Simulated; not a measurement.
# SO2Sm2, PBE: a self-consistent calculation at fixed positions

Program: an electronic-structure code (development build), plane waves with its own PAW datasets. The cell is strained, with displaced atoms. It was generated, and needn't be a real material.

## Input

Lengths are in Å, energies in eV and positions fractional. Keys for the starting density, mixing and convergence are left out.

```yaml
crystal:
  lattice:
    - [1.78588, 3.395519, 0.075985]
    - [-1.908519, 3.466325, 0.100963]
    - [-0.043093, 0.176251, 6.344989]
  atoms:
    - { symbol: S, position: [0.013464, 0.995058, 0.02449] }
    - { symbol: O, position: [0.309792, 0.344408, 0.645587] }
    - { symbol: O, position: [0.682185, 0.666636, 0.38283] }
    - { symbol: Sm, position: [0.3424, 0.315354, 0.268971] }
    - { symbol: Sm, position: [0.677863, 0.616633, 0.713833] }
kpoints:
  mp_grid: { grid: [6, 5, 3], shift: [0.0, 0.5, 0.0] }
magnetization:
  spin_polarized: false
scf:
  occupations: { method: fermi_dirac }
  lower_state_search: "off"
hamiltonian:
  pseudopotentials: { kind: paw }
  xc: pbe
basis:
  ecutwfc: 420
```

## Result

- Free energy: -18526.3377 eV per cell, -3705.2675 eV per atom (its zero depends on the PAW datasets)
- Energy extrapolated to zero smearing: -18525.6965 eV per cell
- Valence electrons: 50
- k-points at the start of the run: 46
- Spin: not polarised

Electrons near each atom are the smooth valence density's integral over a sphere (radii in Å: S 1.32, O 0.95, Sm 1.40). The spheres may overlap, only waves up to 11 Å⁻¹ are summed, and the values aren't ionic charges.

| Atom | Electrons |
|---|---|
| S 1 | 5.52 |
| O 2 | 5.73 |
| O 3 | 5.75 |
| Sm 4 | 13.91 |
| Sm 5 | 14.05 |

Long-wave Fourier components of the smooth valence density, as the integral over the cell of the density times exp(-iG·r), in electrons:

| h k l | d, Å | Re | Im |
|---|---|---|---|
| 0 0 1 | 6.338 | -7.29 | -0.34 |
| 1 1 0 | 3.425 | -10.4 | -1.33 |
| 0 1 0 | 3.301 | -12.8 | -2.07 |
| 1 0 0 | 3.202 | -9.83 | 0.23 |
| 0 0 2 | 3.169 | -15.1 | -2.64 |
| 1 1 1 | 3.083 | 17.8 | 3.09 |
| 0 1 1 | 2.972 | -0.13 | -4.63 |
| 1 1 -1 | 2.949 | -2.50 | -0.37 |
| 0 1 -1 | 2.885 | 15.0 | 2.73 |
| 1 0 1 | 2.874 | -2.09 | -1.00 |
| 1 0 -1 | 2.841 | 14.2 | -2.02 |
| 1 1 2 | 2.390 | 8.96 | -1.53 |
| 0 1 2 | 2.329 | 5.75 | 4.19 |
| 1 0 2 | 2.269 | 4.42 | 0.86 |

This state isn't known to be the ground state. Spin polarisation was switched off, and a magnetic state may lie much lower.
